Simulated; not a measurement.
# Ce4Hg4, r2SCAN: a self-consistent calculation at fixed positions

Program: an electronic-structure code (development build), plane waves with its own PAW datasets. The cell is a slab in vacuum. It was generated, and needn't be a real material.

## Input

Lengths are in Å, energies in eV and positions fractional. Keys for the starting density, mixing and convergence are left out.

```yaml
crystal:
  lattice:
    - [8.284067, 0.0, 0.0]
    - [0.09405, 3.714549, 0.0]
    - [0.0, 0.0, 23.02981278]
  atoms:
    - { symbol: Ce, position: [0.109775, 0.999816, 0.3690868], spin: 1.0 }
    - { symbol: Ce, position: [0.474499, 0.022444, 0.44848694], spin: -1.0 }
    - { symbol: Ce, position: [0.896921, 0.014773, 0.52170109], spin: 1.0 }
    - { symbol: Ce, position: [0.240959, 0.004039, 0.60550833], spin: -1.0 }
    - { symbol: Hg, position: [0.780483, 0.510777, 0.41178264] }
    - { symbol: Hg, position: [0.165913, 0.519843, 0.48230574] }
    - { symbol: Hg, position: [0.552923, 0.497628, 0.56000986] }
    - { symbol: Hg, position: [0.944671, 0.514245, 0.6309132] }
kpoints:
  mp_grid: { grid: [2, 5, 1], shift: [0.0, 0.0, 0.0] }
magnetization:
  spin_polarized: true
scf:
  occupations: { method: gaussian, width: 0.0116 }
hamiltonian:
  pseudopotentials: { kind: paw }
  xc: r2scan
efield:
  axis: 3
  dipole_correction: true
basis:
  ecutwfc: 500
```

## Result

- Free energy: -81669.5488 eV per cell, -10208.6936 eV per atom (its zero depends on the PAW datasets)
- Energy extrapolated to zero smearing: -81669.5488 eV per cell
- Valence electrons: 128
- k-points at the start of the run: 6
- Spin: collinear
- Total spin moment of the cell: about -1.0 μB

Electrons near each atom are the smooth valence density's integral over a sphere (radii in Å: Ce 1.40, Hg 1.40). The spheres may overlap, only waves up to 11 Å⁻¹ are summed, and the values aren't ionic charges. The spin moments are the program's own, from other spheres that don't overlap.

| Atom | Electrons | Spin moment, μB |
|---|---|---|
| Ce 1 | 9.31 | 1.22 |
| Ce 2 | 9.32 | -1.27 |
| Ce 3 | 9.37 | 1.00 |
| Ce 4 | 9.33 | -1.32 |
| Hg 5 | 18.63 | -0.03 |
| Hg 6 | 18.78 | 0.00 |
| Hg 7 | 18.61 | -0.01 |
| Hg 8 | 18.63 | -0.03 |

Long-wave Fourier components of the smooth valence density, as its integral over the cell times exp(-iG·r), in electrons:

| h k l | d, Å | Re | Im |
|---|---|---|---|
| 0 0 1 | 23.030 | -109 | 5.67 |
| 0 0 2 | 11.515 | 61.6 | -6.88 |
| 1 0 0 | 8.281 | 19.4 | 2.54 |
| 1 0 1 | 7.793 | -11.1 | 0.80 |
| 1 0 -1 | 7.793 | -13.3 | -4.11 |
| 0 0 3 | 7.677 | -12.3 | 2.33 |
| 1 0 2 | 6.723 | -6.72 | -2.33 |
| 1 0 -2 | 6.723 | -0.83 | -0.10 |
| 0 0 4 | 5.758 | -17.6 | 5.02 |
| 1 0 3 | 5.630 | 20.1 | 1.36 |
| 1 0 -3 | 5.630 | 11.2 | 10.9 |
| 1 0 4 | 4.727 | -16.8 | 0.08 |
| 1 0 -4 | 4.727 | -10.8 | -24.2 |
| 0 0 5 | 4.606 | 22.0 | -10.1 |

A later search on this cell and these settings reached a state 13 meV per atom lower, so the state above isn't the ground state. An open f shell has many self-consistent states, and a run often ends in a higher one.
